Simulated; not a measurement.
# Ru4Er2, PBE: a self-consistent calculation at fixed positions

Program: an electronic-structure code (development build), plane waves with its own PAW datasets. The cell is a known structure type with other elements put in, then strained and with its atoms displaced. It was generated, and needn't be a real material.

## Input

Lengths are in Å, energies in eV and positions fractional. Keys for the starting density, mixing and convergence are left out.

```yaml
crystal:
  lattice:
    - [-0.036902, 3.527133, 3.854951]
    - [3.672495, 0.048627, 3.769423]
    - [3.745714, 3.514823, -0.024592]
  atoms:
    - { symbol: Ru, position: [0.646716, 0.61476, 0.568472] }
    - { symbol: Ru, position: [0.174714, 0.596537, 0.600239] }
    - { symbol: Ru, position: [0.665664, 0.64262, 0.070395] }
    - { symbol: Ru, position: [0.655483, 0.122829, 0.623] }
    - { symbol: Er, position: [0.977959, 0.997484, 0.031781] }
    - { symbol: Er, position: [0.28293, 0.23405, 0.195269] }
kpoints:
  mp_grid: { grid: [4, 4, 4], shift: [0.5, 0.5, 0.5] }
magnetization:
  spin_polarized: false
scf:
  occupations: { method: fermi_dirac, width: 0.0111 }
  lower_state_search: "off"
hamiltonian:
  pseudopotentials: { kind: paw }
  xc: pbe
basis:
  ecutwfc: 420
```

## Result

- Free energy: -47686.1309 eV per cell, -7947.6885 eV per atom (its zero depends on the PAW datasets)
- Energy extrapolated to zero smearing: -47686.1228 eV per cell
- Valence electrons: 108
- k-points at the start of the run: 32
- Spin: not polarised

Electrons near each atom are the smooth valence density's integral over a sphere (radii in Å: Ru 1.40, Er 1.40). The spheres may overlap, only waves up to 11 Å⁻¹ are summed, and the values aren't ionic charges.

| Atom | Electrons |
|---|---|
| Ru 1 | 15.49 |
| Ru 2 | 15.45 |
| Ru 3 | 15.49 |
| Ru 4 | 15.56 |
| Er 5 | 20.28 |
| Er 6 | 20.29 |

Long-wave Fourier components of the smooth valence density, as its integral over the cell times exp(-iG·r), in electrons:

| h k l | d, Å | Re | Im |
|---|---|---|---|
| 1 0 0 | 4.291 | -1.19 | 4.98 |
| 0 0 1 | 4.273 | 4.24 | -4.26 |
| 1 1 1 | 4.242 | -8.11 | 2.49 |
| 0 1 0 | 4.166 | 1.06 | -1.00 |
| 1 1 0 | 3.823 | -1.51 | 4.85 |
| 0 1 1 | 3.726 | 6.81 | -8.80 |
| 1 0 1 | 3.496 | 1.31 | -2.87 |
| 1 0 -1 | 2.708 | 25.5 | 0.46 |
| 1 2 1 | 2.630 | 26.0 | 2.92 |
| 2 1 1 | 2.602 | 25.7 | -2.41 |
| 1 1 2 | 2.563 | 25.1 | -3.37 |
| 0 1 -1 | 2.558 | 25.5 | 1.11 |
| 1 -1 0 | 2.537 | 25.8 | 0.42 |
| 2 1 0 | 2.307 | 28.3 | 19.2 |

This state isn't known to be the ground state.
